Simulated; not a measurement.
# Ge4Au4Y4, r2SCAN: a self-consistent calculation at fixed positions

Program: an electronic-structure code (development build), plane waves with its own PAW datasets. The cell is a slab in vacuum. It was generated, and needn't be a real material.

## Input

Lengths are in Å, energies in eV and positions fractional. Keys for the starting density, mixing and convergence are left out.

```yaml
crystal:
  lattice:
    - [4.52961, 0.0, 0.0]
    - [2.151353, 3.831107, 0.0]
    - [0.0, 0.0, 24.645601]
  atoms:
    - { symbol: Ge, position: [0.27374, 0.407788, 0.268281] }
    - { symbol: Ge, position: [0.309099, 0.322964, 0.561509] }
    - { symbol: Ge, position: [0.636705, 0.665273, 0.116344] }
    - { symbol: Ge, position: [0.689351, 0.713836, 0.416013] }
    - { symbol: Au, position: [0.302561, 0.382754, 0.097396] }
    - { symbol: Au, position: [0.313393, 0.362927, 0.399175] }
    - { symbol: Au, position: [0.600072, 0.754088, 0.243936] }
    - { symbol: Au, position: [0.616923, 0.732662, 0.531311] }
    - { symbol: "Y", position: [0.991663, 0.956613, 0.029815] }
    - { symbol: "Y", position: [0.892198, 0.097841, 0.328139] }
    - { symbol: "Y", position: [0.95404, 0.084423, 0.190567] }
    - { symbol: "Y", position: [0.911831, 0.007746, 0.480197] }
kpoints:
  mp_grid: { grid: [5, 5, 1], shift: [0.0, 0.0, 0.0] }
magnetization:
  spin_polarized: false
scf:
  occupations: { method: gaussian, width: 0.1923 }
  lower_state_search: "off"
hamiltonian:
  pseudopotentials: { kind: paw }
  xc: r2scan
basis:
  ecutwfc: 500
```

## Result

- Free energy: -85309.4998 eV per cell, -7109.1250 eV per atom (its zero depends on the PAW datasets)
- Energy extrapolated to zero smearing: -85309.4383 eV per cell
- Valence electrons: 176
- k-points at the start of the run: 13
- Spin: not polarised

Electrons near each atom are the smooth valence density's integral over a sphere (radii in Å: Ge 1.40, Au 1.40, Y 1.40). The spheres may overlap, only waves up to 11 Å⁻¹ are summed, and the values aren't ionic charges.

| Atom | Electrons |
|---|---|
| Ge 1 | 13.12 |
| Ge 2 | 12.83 |
| Ge 3 | 13.05 |
| Ge 4 | 13.22 |
| Au 5 | 18.01 |
| Au 6 | 18.05 |
| Au 7 | 18.07 |
| Au 8 | 18.06 |
| Y 9 | 8.67 |
| Y 10 | 8.84 |
| Y 11 | 8.87 |
| Y 12 | 9.06 |

Long-wave Fourier components of the smooth valence density, as its integral over the cell times exp(-iG·r), in electrons:

| h k l | d, Å | Re | Im |
|---|---|---|---|
| 0 0 1 | 24.646 | -35.0 | -85.0 |
| 0 0 2 | 12.323 | 21.4 | -16.1 |
| 0 0 3 | 8.215 | -24.0 | -9.42 |
| 0 0 4 | 6.161 | 5.97 | -21.8 |
| 0 0 5 | 4.929 | -7.26 | -4.77 |
| 0 0 6 | 4.108 | -44.5 | -14.8 |
| 1 0 0 | 3.950 | -25.1 | -1.13 |
| 1 0 1 | 3.900 | 13.9 | 3.77 |
| 1 0 -1 | 3.900 | 12.4 | -15.7 |
| 1 1 0 | 3.848 | -28.1 | 8.60 |
| 0 1 0 | 3.831 | -18.8 | 6.41 |
| 1 1 1 | 3.802 | 22.5 | 7.08 |
| 1 1 -1 | 3.802 | 17.7 | -10.5 |
| 0 1 1 | 3.786 | 5.57 | 8.69 |

This state isn't known to be the ground state.
